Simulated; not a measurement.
# Sr2Mg2F8, a composed functional: a self-consistent calculation at fixed positions

Program: an electronic-structure code (development build), plane waves with its own PAW datasets. The cell is disordered. It was generated, and needn't be a real material.

## Input

Lengths are in Å, energies in eV and positions fractional. Keys for the starting density, mixing and convergence are left out.

```yaml
crystal:
  lattice:
    - [5.359331, -0.09208, -0.250085]
    - [0.084502, 5.980059, -0.637754]
    - [0.169003, 1.044511, 5.559177]
  atoms:
    - { symbol: Sr, position: [0.778369, 0.358785, 0.571999] }
    - { symbol: Sr, position: [0.151164, 0.851174, 0.667323] }
    - { symbol: Mg, position: [0.451328, 0.808133, 0.17664] }
    - { symbol: Mg, position: [0.925233, 0.041994, 0.146925] }
    - { symbol: F, position: [0.707128, 0.740801, 0.861404] }
    - { symbol: F, position: [0.649153, 0.931793, 0.512561] }
    - { symbol: F, position: [0.368487, 0.173562, 0.976452] }
    - { symbol: F, position: [0.323035, 0.481433, 0.39649] }
    - { symbol: F, position: [0.691847, 0.497459, 0.107013] }
    - { symbol: F, position: [0.98237, 0.514289, 0.96779] }
    - { symbol: F, position: [0.057274, 0.600083, 0.250526] }
    - { symbol: F, position: [0.302165, 0.428699, 0.095071] }
kpoints:
  mp_grid: { grid: [4, 3, 3], shift: [0.0, 0.0, 0.5] }
magnetization:
  spin_polarized: false
scf:
  occupations: { method: fermi_dirac, width: 0.0844 }
  lower_state_search: "off"
hamiltonian:
  pseudopotentials: { kind: paw }
  xc: { exchange: pbe, correlation: pbe }
basis:
  ecutwfc: 420
```

## Result

- Free energy: -17394.9499 eV per cell, -1449.5792 eV per atom (its zero depends on the PAW datasets)
- Energy extrapolated to zero smearing: -17394.8591 eV per cell
- Valence electrons: 96
- k-points at the start of the run: 19
- Spin: not polarised

Electrons near each atom are the smooth valence density's integral over a sphere (radii in Å: Sr 1.40, Mg 1.40, F 0.96). The spheres may overlap, only waves up to 11 Å⁻¹ are summed, and the values aren't ionic charges.

| Atom | Electrons |
|---|---|
| Sr 1 | 7.94 |
| Sr 2 | 7.97 |
| Mg 3 | 8.74 |
| Mg 4 | 8.76 |
| F 5 | 6.68 |
| F 6 | 6.66 |
| F 7 | 6.61 |
| F 8 | 6.70 |
| F 9 | 6.64 |
| F 10 | 6.65 |
| F 11 | 6.71 |
| F 12 | 6.60 |

Long-wave Fourier components of the smooth valence density, as its integral over the cell times exp(-iG·r), in electrons:

| h k l | d, Å | Re | Im |
|---|---|---|---|
| 0 1 0 | 5.995 | -11.2 | 10.4 |
| 0 0 1 | 5.640 | 14.6 | -15.4 |
| 1 0 0 | 5.365 | 0.22 | 1.84 |
| 0 1 1 | 4.282 | -5.88 | 6.63 |
| 1 1 0 | 4.005 | -5.79 | 2.95 |
| 1 -1 0 | 3.991 | -1.39 | 4.95 |
| 0 1 -1 | 3.953 | -5.97 | -9.03 |
| 1 0 -1 | 3.925 | 8.55 | -4.51 |
| 1 0 1 | 3.850 | -5.74 | -0.71 |
| 1 -1 -1 | 3.367 | -4.47 | -5.69 |
| 1 1 1 | 3.327 | -6.22 | -10.5 |
| 1 1 -1 | 3.207 | -16.3 | -0.13 |
| 1 -1 1 | 3.159 | 23.1 | -5.90 |
| 0 2 0 | 2.998 | 14.8 | 8.73 |

This state isn't known to be the ground state.
